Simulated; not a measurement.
# As2K4Al, PBE: a self-consistent calculation at fixed positions

Program: an electronic-structure code (development build), plane waves with its own PAW datasets. The cell is a known structure type with other elements put in, then strained and with its atoms displaced. It was generated, and needn't be a real material.

## Input

Lengths are in Å, energies in eV and positions fractional. Keys for the starting density, mixing and convergence are left out.

```yaml
crystal:
  lattice:
    - [5.631356, 0.036046, 0.000923]
    - [-2.784461, 4.867441, 0.038624]
    - [-0.019427, -3.189311, 8.434281]
  atoms:
    - { symbol: As, position: [0.079717, 0.208298, 0.269647] }
    - { symbol: As, position: [0.937121, 0.895375, 0.756464] }
    - { symbol: K, position: [0.355784, 0.758269, 0.123662] }
    - { symbol: K, position: [0.63539, 0.217192, 0.870164] }
    - { symbol: K, position: [0.275338, 0.479325, 0.648355] }
    - { symbol: K, position: [0.812176, 0.611962, 0.369148] }
    - { symbol: Al, position: [0.978615, 0.929996, 0.006254] }
kpoints:
  mp_grid: { grid: [4, 4, 2], shift: [0.0, 0.5, 0.5] }
magnetization:
  spin_polarized: false
scf:
  occupations: { method: fermi_dirac }
  lower_state_search: "off"
hamiltonian:
  pseudopotentials: { kind: paw }
  xc: pbe
basis:
  ecutwfc: 420
```

## Result

- Free energy: -16402.5884 eV per cell, -2343.2269 eV per atom (its zero depends on the PAW datasets)
- Energy extrapolated to zero smearing: -16402.5315 eV per cell
- Valence electrons: 69
- k-points at the start of the run: 16
- Spin: not polarised

Electrons near each atom are the smooth valence density's integral over a sphere (radii in Å: As 1.40, K 1.40, Al 1.40). The spheres may overlap, only waves up to 11 Å⁻¹ are summed, and the values aren't ionic charges.

| Atom | Electrons |
|---|---|
| As 1 | 14.09 |
| As 2 | 14.18 |
| K 3 | 7.87 |
| K 4 | 7.89 |
| K 5 | 7.86 |
| K 6 | 7.86 |
| Al 7 | 2.35 |

Long-wave Fourier components of the smooth valence density, as its integral over the cell times exp(-iG·r), in electrons:

| h k l | d, Å | Re | Im |
|---|---|---|---|
| 0 0 1 | 8.460 | 2.29 | 0.76 |
| 1 0 0 | 4.824 | 17.6 | -1.63 |
| 0 1 -1 | 4.782 | 16.7 | -5.60 |
| 1 -1 0 | 4.772 | 15.3 | 6.04 |
| 0 1 0 | 4.583 | 4.51 | -0.20 |
| 1 0 -1 | 4.563 | 1.93 | 2.99 |
| 1 -1 1 | 4.520 | -1.98 | 2.32 |
| 0 0 2 | 4.230 | -25.5 | 4.16 |
| 1 0 1 | 3.896 | -14.1 | -1.68 |
| 1 -1 -1 | 3.869 | -16.2 | -3.52 |
| 0 1 -2 | 3.841 | -18.8 | 1.16 |
| 0 1 1 | 3.548 | 2.06 | 5.36 |
| 1 0 -2 | 3.513 | -0.08 | -4.00 |
| 1 -1 2 | 3.494 | -2.74 | -3.55 |

This state isn't known to be the ground state.
